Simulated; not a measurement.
# YGa4Ti2, r2SCANh: a self-consistent calculation at fixed positions

Program: an electronic-structure code (development build), plane waves with its own PAW datasets. The cell is strained, with displaced atoms. It was generated, and needn't be a real material.

## Input

Lengths are in Å, energies in eV and positions fractional. Keys for the starting density, mixing and convergence are left out.

```yaml
crystal:
  lattice:
    - [-3.430447, 3.301504, 2.602589]
    - [3.477482, -3.332366, 2.697929]
    - [3.441716, 3.343635, -2.640362]
  atoms:
    - { symbol: "Y", position: [0.076853, 0.034026, 0.036209] }
    - { symbol: Ga, position: [0.264684, 0.308895, 0.549695] }
    - { symbol: Ga, position: [0.26941, 0.675368, 0.951093] }
    - { symbol: Ga, position: [0.823152, 0.780354, 0.451105] }
    - { symbol: Ga, position: [0.70253, 0.315706, 0.97653] }
    - { symbol: Ti, position: [0.763584, 0.241536, 0.488081] }
    - { symbol: Ti, position: [0.251942, 0.764884, 0.495212] }
kpoints:
  mp_grid: { grid: [3, 3, 2], shift: [0, 0, 0] }
magnetization:
  spin_polarized: false
scf:
  occupations: { method: fermi_dirac }
hamiltonian:
  pseudopotentials: { kind: paw }
  xc: r2scanh
basis:
  ecutwfc: 500
```

## Result

The hybrid ran on the mesh above. Its free energy and density were then corrected to a 5×4×4 mesh, by adding the change that an r2SCAN run showed between the two meshes.

- Free energy: -24028.2936 eV per cell, -3432.6134 eV per atom (its zero depends on the PAW datasets)
- Valence electrons: 87
- k-points at the start of the run: 10
- Spin: not polarised

Electrons near each atom are the smooth valence density's integral over a sphere (radii in Å: Y 1.40, Ga 1.40, Ti 1.40). The spheres may overlap, only waves up to 11 Å⁻¹ are summed, and the values aren't ionic charges.

| Atom | Electrons |
|---|---|
| Y 1 | 9.00 |
| Ga 2 | 12.49 |
| Ga 3 | 12.28 |
| Ga 4 | 12.39 |
| Ga 5 | 12.16 |
| Ti 6 | 11.03 |
| Ti 7 | 11.09 |

Long-wave Fourier components of the smooth valence density, as its integral over the cell times exp(-iG·r), in electrons:

| h k l | d, Å | Re | Im |
|---|---|---|---|
| 0 0 1 | 4.801 | -11.3 | 2.22 |
| 1 -1 0 | 4.784 | -7.93 | -2.55 |
| 0 1 0 | 4.243 | -2.42 | -1.29 |
| 1 0 -1 | 4.173 | -9.75 | 1.83 |
| 0 1 -1 | 4.167 | -5.52 | 2.91 |
| 1 0 0 | 4.120 | 6.37 | -4.83 |
| 1 -1 -1 | 3.459 | -8.71 | 0.78 |
| 1 -1 1 | 3.322 | -13.9 | -7.09 |
| 1 -2 0 | 2.676 | 11.3 | -1.46 |
| 0 1 1 | 2.670 | 0.98 | -5.97 |
| 1 1 -1 | 2.650 | 21.3 | -10.6 |
| 1 0 -2 | 2.647 | 11.4 | -1.36 |
| 2 -1 -1 | 2.629 | 8.30 | -0.41 |
| 1 -2 1 | 2.625 | 20.9 | 2.78 |

This state isn't known to be the ground state.
